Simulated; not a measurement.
# Ru2LiO6Ag3, r2SCAN: a self-consistent calculation at fixed positions

Program: an electronic-structure code (development build), plane waves with its own PAW datasets. The cell is strained, with displaced atoms. It was generated, and needn't be a real material.

## Input

Lengths are in Å, energies in eV and positions fractional. Keys for the starting density, mixing and convergence are left out.

```yaml
crystal:
  lattice:
    - [2.740444, 4.546875, -0.005998]
    - [2.664534, -4.502972, -0.040132]
    - [1.883919, -0.008882, -6.392432]
  atoms:
    - { symbol: Ru, position: [0.347095, 0.669071, 0.001613] }
    - { symbol: Ru, position: [0.669308, 0.347124, 0.996426] }
    - { symbol: Li, position: [0.007854, 0.022904, 0.989653] }
    - { symbol: O, position: [0.392977, 0.402603, 0.843204] }
    - { symbol: O, position: [0.618736, 0.614808, 0.144607] }
    - { symbol: O, position: [0.722165, 0.079445, 0.831435] }
    - { symbol: O, position: [0.930942, 0.283799, 0.164705] }
    - { symbol: O, position: [0.276709, 0.920771, 0.16882] }
    - { symbol: O, position: [0.065589, 0.711257, 0.83923] }
    - { symbol: Ag, position: [0.826896, 0.176055, 0.499555] }
    - { symbol: Ag, position: [0.182196, 0.824074, 0.502469] }
    - { symbol: Ag, position: [0.514003, 0.505592, 0.497619] }
kpoints:
  mp_grid: { grid: [4, 4, 3], shift: [0.0, 0.0, 0.0] }
magnetization:
  spin_polarized: false
scf:
  occupations: { method: gaussian, width: 0.0525 }
  lower_state_search: "off"
hamiltonian:
  pseudopotentials: { kind: paw }
  xc: r2scan
basis:
  ecutwfc: 500
```

## Result

- Free energy: -38204.0805 eV per cell, -3183.6734 eV per atom (its zero depends on the PAW datasets)
- Energy extrapolated to zero smearing: -38204.0729 eV per cell
- Valence electrons: 128
- k-points at the start of the run: 26
- Spin: not polarised

Electrons near each atom are the smooth valence density's integral over a sphere (radii in Å: Ru 1.40, Li 1.40, O 0.95, Ag 1.40). The spheres may overlap, only waves up to 11 Å⁻¹ are summed, and the values aren't ionic charges.

| Atom | Electrons |
|---|---|
| Ru 1 | 15.55 |
| Ru 2 | 15.54 |
| Li 3 | 3.38 |
| O 4 | 5.71 |
| O 5 | 5.73 |
| O 6 | 5.67 |
| O 7 | 5.65 |
| O 8 | 5.65 |
| O 9 | 5.67 |
| Ag 10 | 18.04 |
| Ag 11 | 18.03 |
| Ag 12 | 17.95 |

Long-wave Fourier components of the smooth valence density, as the integral over the cell of the density times exp(-iG·r), in electrons:

| h k l | d, Å | Re | Im |
|---|---|---|---|
| 0 0 1 | 6.376 | -2.84 | 0.47 |
| 1 0 0 | 4.525 | -12.8 | 1.94 |
| 1 -1 0 | 4.524 | -14.3 | 0.12 |
| 0 1 0 | 4.455 | -13.7 | 1.27 |
| 1 0 1 | 4.223 | -8.97 | -0.10 |
| 0 1 1 | 4.186 | -9.34 | 0.08 |
| 1 -1 -1 | 3.703 | -5.02 | 0.53 |
| 1 -1 1 | 3.676 | -4.77 | 0.45 |
| 1 0 -1 | 3.318 | -7.86 | 0.03 |
| 0 1 -1 | 3.281 | -9.69 | 0.50 |
| 0 0 2 | 3.188 | 49.3 | 0.45 |
| 1 0 2 | 2.982 | -10.1 | 1.13 |
| 0 1 2 | 2.975 | -8.31 | 0.47 |
| 1 1 1 | 2.683 | -33.0 | 0.39 |

This state isn't known to be the ground state.
